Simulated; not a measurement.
# GaPr3, PBE +U: a self-consistent calculation at fixed positions

Program: an electronic-structure code (development build), plane waves with its own PAW datasets. The cell matches entry 1523113 of the Crystallography Open Database, at 0.975 times its volume per atom.

## Input

Lengths are in Å, energies in eV and positions fractional. Keys for the starting density, mixing and convergence are left out.

```yaml
crystal:
  lattice:
    - [5.46429512, 0.0, 0.0]
    - [0.0, 5.46429512, 0.0]
    - [0.0, 0.0, 5.46429512]
  atoms:
    - { symbol: Ga, position: [0.0, 0.0, 0.0] }
    - { symbol: Pr, position: [0.0, 0.5, 0.5] }
    - { symbol: Pr, position: [0.5, 0.0, 0.5] }
    - { symbol: Pr, position: [0.5, 0.5, 0.0] }
kpoints:
  mp_grid: { grid: [4, 4, 4], shift: [0.0, 0.0, 0.0] }
magnetization:
  spin_polarized: true
scf:
  occupations: { method: fermi_dirac }
hamiltonian:
  pseudopotentials: { kind: paw }
  xc: pbe
  hubbard:
    projectors: all-electron-ortho-atomic
    sites: [{ species: Pr, l: f, u_eff: 2.9 }]
basis:
  ecutwfc: 420
```

## Result

- Free energy: -24584.8032 eV per cell, -6146.2008 eV per atom (its zero depends on the PAW datasets)
- Energy extrapolated to zero smearing: -24584.6843 eV per cell
- Valence electrons: 52
- k-points at the start of the run: 10
- Spin: collinear
- Total spin moment of the cell: about 8.3 μB

Electrons near each atom are the smooth valence density's integral over a sphere (radii in Å: Ga 1.40, Pr 1.40). The spheres may overlap, only waves up to 11 Å⁻¹ are summed, and the values aren't ionic charges. The spin moments are the program's own, from other spheres that don't overlap.

| Atom | Electrons | Spin moment, μB |
|---|---|---|
| Ga 1 | 11.66 | -0.10 |
| Pr 2 | 10.36 | 2.59 |
| Pr 3 | 10.36 | 2.59 |
| Pr 4 | 10.36 | 2.59 |

Long-wave Fourier components of the smooth valence density, as its integral over the cell times exp(-iG·r), in electrons:

| h k l | d, Å | Re | Im |
|---|---|---|---|
| 0 0 1 | 5.464 | 1.79 | 0.00 |
| 0 1 0 | 5.464 | 1.79 | 0.00 |
| 1 0 0 | 5.464 | 1.79 | 0.00 |
| 0 1 1 | 3.864 | 2.88 | 0.00 |
| 0 1 -1 | 3.864 | 2.88 | 0.00 |
| 1 0 1 | 3.864 | 2.88 | 0.00 |
| 1 0 -1 | 3.864 | 2.88 | 0.00 |
| 1 1 0 | 3.864 | 2.88 | 0.00 |
| 1 -1 0 | 3.864 | 2.88 | 0.00 |
| 1 1 1 | 3.155 | 27.2 | 0.00 |
| 1 1 -1 | 3.155 | 27.2 | 0.00 |
| 1 -1 1 | 3.155 | 27.2 | 0.00 |
| 1 -1 -1 | 3.155 | 27.2 | 0.00 |
| 0 0 2 | 2.732 | 23.3 | 0.00 |

This state isn't known to be the ground state. An open f shell has many self-consistent states, and a run often ends in a higher one.
